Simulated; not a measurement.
# TmK3O8V2, a composed functional: a self-consistent calculation at fixed positions

Program: an electronic-structure code (development build), plane waves with its own PAW datasets. The cell is strained, with displaced atoms. It was generated, and needn't be a real material.

## Input

Lengths are in Å, energies in eV and positions fractional. Keys for the starting density, mixing and convergence are left out.

```yaml
crystal:
  lattice:
    - [5.96694879, 0.00546068, 0.00492658]
    - [-2.9787453, 5.15476223, 0.01468871]
    - [0.00637102, 0.02561224, 7.73820395]
  atoms:
    - { symbol: Tm, position: [0.99854244, 0.00353689, 0.49616957] }
    - { symbol: K, position: [0.66450418, 0.33104481, 0.70991454] }
    - { symbol: K, position: [0.33303865, 0.66619806, 0.30136092] }
    - { symbol: O, position: [0.66364542, 0.33480538, 0.03618565] }
    - { symbol: O, position: [0.33045071, 0.6668899, 0.95299227] }
    - { symbol: O, position: [0.15956737, 0.82412488, 0.67323078] }
    - { symbol: O, position: [0.18108918, 0.36189275, 0.66141606] }
    - { symbol: O, position: [0.65452846, 0.82579077, 0.66816625] }
    - { symbol: O, position: [0.82345162, 0.17540075, 0.3320997] }
    - { symbol: O, position: [0.34937738, 0.18081896, 0.3267272] }
    - { symbol: O, position: [0.82613687, 0.65064111, 0.33754115] }
    - { symbol: V, position: [0.6587291, 0.33372874, 0.24701161] }
    - { symbol: V, position: [0.32377483, 0.6603216, 0.7542333] }
    - { symbol: K, position: [0.00058927, 0.99878597, 0.00013347] }
kpoints:
  mp_grid: { grid: [4, 4, 3], shift: [0.0, 0.0, 0.0] }
magnetization:
  spin_polarized: false
scf:
  occupations: { method: methfessel_paxton, width: 0.1629 }
hamiltonian:
  pseudopotentials: { kind: paw }
  xc: { exchange: r2scan, correlation: pbesol }
basis:
  ecutwfc: 500
```

## Result

- Free energy: -27987.7147 eV per cell, -1999.1225 eV per atom (its zero depends on the PAW datasets)
- Energy extrapolated to zero smearing: -27987.6978 eV per cell
- Valence electrons: 124
- k-points at the start of the run: 26
- Spin: not polarised

Electrons near each atom are the smooth valence density's integral over a sphere (radii in Å: Tm 1.40, K 1.40, O 0.95, V 1.40). The spheres may overlap, only waves up to 11 Å⁻¹ are summed, and the values aren't ionic charges.

| Atom | Electrons |
|---|---|
| Tm 1 | 20.93 |
| K 2 | 7.85 |
| K 3 | 7.85 |
| O 4 | 5.77 |
| O 5 | 5.90 |
| O 6 | 5.73 |
| O 7 | 5.78 |
| O 8 | 5.71 |
| O 9 | 5.74 |
| O 10 | 5.78 |
| O 11 | 5.74 |
| V 12 | 14.64 |
| V 13 | 14.97 |
| K 14 | 7.80 |

Long-wave Fourier components of the smooth valence density, as its integral over the cell times exp(-iG·r), in electrons:

| h k l | d, Å | Re | Im |
|---|---|---|---|
| 0 0 1 | 7.738 | -23.4 | 0.06 |
| 1 0 0 | 5.169 | 7.30 | -0.25 |
| 1 -1 0 | 5.161 | 7.66 | -0.18 |
| 0 1 0 | 5.157 | 5.98 | -0.40 |
| 1 0 1 | 4.308 | 0.03 | 0.38 |
| 0 1 1 | 4.305 | -34.9 | -1.00 |
| 1 -1 -1 | 4.297 | 0.06 | -0.15 |
| 1 -1 1 | 4.290 | -35.0 | -2.69 |
| 1 0 -1 | 4.289 | -35.0 | -0.86 |
| 0 1 -1 | 4.279 | 1.65 | 0.96 |
| 0 0 2 | 3.869 | -12.3 | 2.25 |
| 0 1 2 | 3.105 | 25.9 | 0.09 |
| 1 0 2 | 3.104 | 29.9 | 0.88 |
| 1 -1 -2 | 3.099 | 29.7 | 1.60 |

This state isn't known to be the ground state.
